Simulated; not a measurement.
# Mo2Zn2O8Ge, a composed functional: a self-consistent calculation at fixed positions

Program: an electronic-structure code (development build), plane waves with its own PAW datasets. The cell is a crystal's, with a point defect. It was generated, and needn't be a real material.

## Input

Lengths are in Å, energies in eV and positions fractional. Keys for the starting density, mixing and convergence are left out.

```yaml
crystal:
  lattice:
    - [4.93949, -0.001766, -0.017471]
    - [-0.002157, 5.868399, -0.031362]
    - [-0.046153, -0.026749, 5.334893]
  atoms:
    - { symbol: Mo, position: [0.998694, 0.812032, 0.240224] }
    - { symbol: Mo, position: [0.996772, 0.196678, 0.747033] }
    - { symbol: Zn, position: [0.498026, 0.689123, 0.742582] }
    - { symbol: Zn, position: [0.505606, 0.297969, 0.260637] }
    - { symbol: O, position: [0.260014, 0.610825, 0.405897] }
    - { symbol: O, position: [0.735284, 0.615846, 0.097746] }
    - { symbol: O, position: [0.752202, 0.373925, 0.61574] }
    - { symbol: O, position: [0.246661, 0.384822, 0.906604] }
    - { symbol: O, position: [0.777154, 0.895472, 0.562854] }
    - { symbol: O, position: [0.210365, 0.89113, 0.928892] }
    - { symbol: O, position: [0.211083, 0.10232, 0.434968] }
    - { symbol: O, position: [0.777044, 0.088354, 0.067273] }
    - { symbol: Ge, position: [0.97522, 0.304013, 0.252245] }
kpoints:
  mp_grid: { grid: [4, 3, 4], shift: [0.5, 0.5, 0.0] }
magnetization:
  spin_polarized: false
scf:
  occupations: { method: gaussian, width: 0.2868 }
  lower_state_search: "off"
hamiltonian:
  pseudopotentials: { kind: paw }
  xc: { exchange: rpw86, correlation: pbe }
total_charge: 2
basis:
  ecutwfc: 420
```

## Result

- Free energy: -25618.5940 eV per cell, -1970.6611 eV per atom (its zero depends on the PAW datasets)
- Energy extrapolated to zero smearing: -25618.5700 eV per cell
- Valence electrons: 112
- k-points at the start of the run: 24
- Spin: not polarised

Electrons near each atom are the smooth valence density's integral over a sphere (radii in Å: Mo 1.40, Zn 1.40, O 0.95, Ge 1.40). The spheres may overlap, only waves up to 11 Å⁻¹ are summed, and the values aren't ionic charges.

| Atom | Electrons |
|---|---|
| Mo 1 | 12.71 |
| Mo 2 | 13.25 |
| Zn 3 | 10.95 |
| Zn 4 | 11.21 |
| O 5 | 5.54 |
| O 6 | 5.57 |
| O 7 | 5.69 |
| O 8 | 5.58 |
| O 9 | 5.54 |
| O 10 | 5.55 |
| O 11 | 5.67 |
| O 12 | 5.68 |
| Ge 13 | 13.53 |

Long-wave Fourier components of the smooth valence density, as its integral over the cell times exp(-iG·r), in electrons:

| h k l | d, Å | Re | Im |
|---|---|---|---|
| 0 1 0 | 5.868 | -1.62 | -11.6 |
| 0 0 1 | 5.335 | -0.62 | -11.4 |
| 1 0 0 | 4.939 | 16.3 | 2.51 |
| 0 1 -1 | 3.968 | 7.62 | -0.91 |
| 0 1 1 | 3.927 | -7.18 | 3.61 |
| 1 -1 0 | 3.780 | 10.7 | 10.6 |
| 1 1 0 | 3.777 | 14.7 | -10.0 |
| 1 0 -1 | 3.647 | -0.66 | 9.89 |
| 1 0 1 | 3.602 | 2.97 | -9.42 |
| 1 1 -1 | 3.106 | -20.2 | -1.70 |
| 1 -1 -1 | 3.088 | 20.3 | -4.70 |
| 1 -1 1 | 3.080 | -20.0 | 2.65 |
| 1 1 1 | 3.060 | 19.4 | 3.16 |
| 0 2 0 | 2.934 | -24.2 | 5.96 |

This state isn't known to be the ground state.
